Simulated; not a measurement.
# V2F6K2, PBE +U: a self-consistent calculation at fixed positions

Program: an electronic-structure code (development build), plane waves with its own PAW datasets. The cell is strained, with displaced atoms. It was generated, and needn't be a real material.

## Input

Lengths are in Å, energies in eV and positions fractional. Keys for the starting density, mixing and convergence are left out.

```yaml
crystal:
  lattice:
    - [8.192164, -0.013251, 0.019383]
    - [-0.006626, 4.121236, -0.002352]
    - [0.009691, -0.002352, 4.101829]
  symmetry: { detect: false, time_reversal: true }
  atoms:
    - { symbol: V, position: [0.230793, 0.489484, 0.54231], spin: 2.0 }
    - { symbol: V, position: [0.754523, 0.497688, 0.475522], spin: 2.0 }
    - { symbol: F, position: [0.254039, 0.521776, 0.986194] }
    - { symbol: F, position: [0.749419, 0.520943, 0.965397] }
    - { symbol: F, position: [0.008148, 0.510837, 0.52621] }
    - { symbol: F, position: [0.502997, 0.501196, 0.504717] }
    - { symbol: F, position: [0.243315, 0.010979, 0.509432] }
    - { symbol: F, position: [0.754948, 0.013014, 0.504546] }
    - { symbol: K, position: [0.994085, 0.991359, 0.995299] }
    - { symbol: K, position: [0.490538, 0.994556, 0.033126] }
kpoints:
  mp_grid: { grid: [3, 5, 5], shift: [0.5, 0.0, 0.0] }
magnetization:
  spin_polarized: true
  magnetic_field: -7.15
scf:
  occupations: { method: fermi_dirac }
  lower_state_search: standard
hamiltonian:
  pseudopotentials: { kind: paw }
  xc: pbe
  hubbard:
    projectors: all-electron-ortho-atomic
    sites: [{ species: V, l: d, u_eff: 6.3 }]
basis:
  ecutwfc: 420
```

## Result

- Free energy: -13755.9134 eV per cell, -1375.5913 eV per atom (its zero depends on the PAW datasets)
- Energy extrapolated to zero smearing: -13755.9134 eV per cell
- Valence electrons: 86
- k-points at the start of the run: 38
- Spin: collinear
- Total spin moment of the cell: about 0.0 μB

Electrons near each atom are the smooth valence density's integral over a sphere (radii in Å: V 1.40, F 0.96, K 1.40). The spheres may overlap, only waves up to 11 Å⁻¹ are summed, and the values aren't ionic charges. The spin moments are the program's own, from other spheres that don't overlap.

| Atom | Electrons | Spin moment, μB |
|---|---|---|
| V 1 | 12.87 | 2.02 |
| V 2 | 12.33 | -2.20 |
| F 3 | 6.80 | 0.02 |
| F 4 | 6.76 | -0.02 |
| F 5 | 6.82 | 0.02 |
| F 6 | 6.74 | -0.01 |
| F 7 | 6.76 | 0.02 |
| F 8 | 6.76 | -0.02 |
| K 9 | 7.84 | 0.00 |
| K 10 | 7.83 | 0.00 |

Long-wave Fourier components of the smooth valence density, as its integral over the cell times exp(-iG·r), in electrons:

| h k l | d, Å | Re | Im |
|---|---|---|---|
| 1 0 0 | 8.192 | 2.02 | -0.33 |
| 0 1 0 | 4.121 | -19.5 | 0.97 |
| 0 0 1 | 4.102 | -19.4 | 3.63 |
| 2 0 0 | 4.096 | -19.4 | -1.32 |
| 1 -1 0 | 3.686 | -0.39 | -0.36 |
| 1 1 0 | 3.677 | -1.09 | 0.34 |
| 1 0 1 | 3.675 | 1.51 | 2.17 |
| 1 0 -1 | 3.661 | -5.01 | -2.79 |
| 2 -1 0 | 2.910 | 15.2 | 2.00 |
| 0 1 -1 | 2.909 | 15.1 | 6.94 |
| 0 1 1 | 2.906 | 14.9 | -1.05 |
| 2 0 1 | 2.905 | 15.6 | 0.71 |
| 2 1 0 | 2.901 | 14.8 | 3.71 |
| 2 0 -1 | 2.892 | 13.9 | 6.25 |

This state isn't known to be the ground state.
